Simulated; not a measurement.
# PbCu6O8, r2SCAN: a self-consistent calculation at fixed positions

Program: an electronic-structure code (development build), plane waves with its own PAW datasets. The cell matches entry 2102004 of the Crystallography Open Database, at 1.048 times its volume per atom.

## Input

Lengths are in Å, energies in eV and positions fractional. Keys for the starting density, mixing and convergence are left out.

```yaml
crystal:
  lattice:
    - [0.0, 4.72993699, 4.72993699]
    - [4.72993699, 0.0, 4.72993699]
    - [4.72993699, 4.72993699, 0.0]
  atoms:
    - { symbol: Pb, position: [0.0, 0.0, 0.0] }
    - { symbol: Cu, position: [0.5, 0.0, 0.0] }
    - { symbol: Cu, position: [0.5, 0.0, 0.5] }
    - { symbol: Cu, position: [0.0, 0.5, 0.5] }
    - { symbol: Cu, position: [0.0, 0.5, 0.0] }
    - { symbol: Cu, position: [0.5, 0.5, 0.0] }
    - { symbol: Cu, position: [0.0, 0.0, 0.5] }
    - { symbol: O, position: [0.145, 0.145, 0.145] }
    - { symbol: O, position: [0.435, 0.855, 0.855] }
    - { symbol: O, position: [0.145, 0.145, 0.565] }
    - { symbol: O, position: [0.855, 0.435, 0.855] }
    - { symbol: O, position: [0.565, 0.145, 0.145] }
    - { symbol: O, position: [0.855, 0.855, 0.855] }
    - { symbol: O, position: [0.145, 0.565, 0.145] }
    - { symbol: O, position: [0.855, 0.855, 0.435] }
kpoints:
  mp_grid: { grid: [4, 4, 4], shift: [0.0, 0.0, 0.0] }
magnetization:
  spin_polarized: false
scf:
  occupations: { method: fermi_dirac }
hamiltonian:
  pseudopotentials: { kind: paw }
  xc: r2scan
basis:
  ecutwfc: 500
```

## Result

- Free energy: -56247.2178 eV per cell, -3749.8145 eV per atom (its zero depends on the PAW datasets)
- Energy extrapolated to zero smearing: -56247.1228 eV per cell
- Valence electrons: 176
- k-points at the start of the run: 8
- Spin: not polarised

Electrons near each atom are the smooth valence density's integral over a sphere (radii in Å: Pb 1.40, Cu 1.40, O 0.95). The spheres may overlap, only waves up to 11 Å⁻¹ are summed, and the values aren't ionic charges.

| Atom | Electrons |
|---|---|
| Pb 1 | 11.92 |
| Cu 2 | 18.93 |
| Cu 3 | 18.93 |
| Cu 4 | 18.93 |
| Cu 5 | 18.93 |
| Cu 6 | 18.93 |
| Cu 7 | 18.93 |
| O 8 | 5.64 |
| O 9 | 5.64 |
| O 10 | 5.64 |
| O 11 | 5.64 |
| O 12 | 5.64 |
| O 13 | 5.64 |
| O 14 | 5.64 |
| O 15 | 5.64 |

Long-wave Fourier components of the smooth valence density, as its integral over the cell times exp(-iG·r), in electrons:

| h k l | d, Å | Re | Im |
|---|---|---|---|
| 0 0 1 | 5.462 | 21.4 | 0.00 |
| 0 1 0 | 5.462 | 21.4 | 0.00 |
| 1 0 0 | 5.462 | 21.4 | 0.00 |
| 1 1 1 | 5.462 | 21.4 | 0.00 |
| 0 1 1 | 4.730 | -33.9 | 0.00 |
| 1 0 1 | 4.730 | -33.9 | 0.00 |
| 1 1 0 | 4.730 | -33.9 | 0.00 |
| 1 2 1 | 3.345 | -19.6 | 0.00 |
| 2 1 1 | 3.345 | -19.6 | 0.00 |
| 0 1 -1 | 3.345 | -19.6 | 0.00 |
| 1 0 -1 | 3.345 | -19.6 | 0.00 |
| 1 1 2 | 3.345 | -19.6 | 0.00 |
| 1 -1 0 | 3.345 | -19.6 | 0.00 |
| 0 1 2 | 2.852 | -4.83 | 0.00 |

This state isn't known to be the ground state.
